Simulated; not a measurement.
# Cd4P6Br2, r2SCAN: a self-consistent calculation at fixed positions

Program: an electronic-structure code (development build), plane waves with its own PAW datasets. The cell is a crystal's, with a point defect. It was generated, and needn't be a real material.

## Input

Lengths are in Å, energies in eV and positions fractional. Keys for the starting density, mixing and convergence are left out.

```yaml
crystal:
  lattice:
    - [4.118638, 4.661764, 0.028206]
    - [4.130217, -4.672055, 0.100907]
    - [1.25727, 0.057582, -7.498764]
  atoms:
    - { symbol: Cd, position: [0.158929, 0.821335, 0.999582] }
    - { symbol: P, position: [0.843492, 0.132527, 0.483045] }
    - { symbol: Cd, position: [0.653739, 0.372033, 0.921578] }
    - { symbol: Cd, position: [0.350183, 0.645387, 0.411308] }
    - { symbol: P, position: [0.155871, 0.084564, 0.677306] }
    - { symbol: P, position: [0.071158, 0.164721, 0.170712] }
    - { symbol: Cd, position: [0.051408, 0.462047, 0.98292] }
    - { symbol: P, position: [0.442892, 0.034889, 0.478097] }
    - { symbol: P, position: [0.407542, 0.320906, 0.199454] }
    - { symbol: P, position: [0.307646, 0.413215, 0.733517] }
    - { symbol: Br, position: [0.610745, 0.878576, 0.956729] }
    - { symbol: Br, position: [0.884788, 0.596647, 0.424731] }
kpoints:
  mp_grid: { grid: [3, 3, 3], shift: [0.0, 0.0, 0.5] }
magnetization:
  spin_polarized: false
scf:
  occupations: { method: methfessel_paxton, width: 0.0231 }
  lower_state_search: "off"
hamiltonian:
  pseudopotentials: { kind: paw }
  xc: r2scan
basis:
  ecutwfc: 500
```

## Result

- Free energy: -43210.8177 eV per cell, -3600.9015 eV per atom (its zero depends on the PAW datasets)
- Energy extrapolated to zero smearing: -43210.8179 eV per cell
- Valence electrons: 124
- k-points at the start of the run: 14
- Spin: not polarised

Electrons near each atom are the smooth valence density's integral over a sphere (radii in Å: Cd 1.40, P 1.39, Br 1.40). The spheres may overlap, only waves up to 11 Å⁻¹ are summed, and the values aren't ionic charges.

| Atom | Electrons |
|---|---|
| Cd 1 | 18.88 |
| P 2 | 4.02 |
| Cd 3 | 18.75 |
| Cd 4 | 18.66 |
| P 5 | 4.48 |
| P 6 | 4.62 |
| Cd 7 | 19.33 |
| P 8 | 4.37 |
| P 9 | 4.46 |
| P 10 | 4.55 |
| Br 11 | 6.06 |
| Br 12 | 6.00 |

Long-wave Fourier components of the smooth valence density, as its integral over the cell times exp(-iG·r), in electrons:

| h k l | d, Å | Re | Im |
|---|---|---|---|
| 0 0 1 | 7.517 | 30.7 | -0.87 |
| 0 1 0 | 6.157 | -26.9 | 5.95 |
| 1 0 0 | 6.127 | 5.40 | -21.8 |
| 1 0 1 | 5.064 | 9.46 | 3.56 |
| 0 1 1 | 5.023 | 1.62 | -8.37 |
| 1 -1 0 | 4.667 | -24.9 | -3.52 |
| 0 1 -1 | 4.540 | -19.9 | -7.98 |
| 1 0 -1 | 4.487 | 28.4 | 2.71 |
| 1 1 0 | 4.078 | 21.9 | 0.49 |
| 1 -1 1 | 3.993 | -5.82 | -23.8 |
| 1 -1 -1 | 3.937 | -27.2 | -24.2 |
| 1 1 1 | 3.834 | 0.91 | -0.67 |
| 0 0 2 | 3.758 | 48.4 | 29.9 |
| 1 0 2 | 3.395 | 6.98 | -18.8 |

This state isn't known to be the ground state.
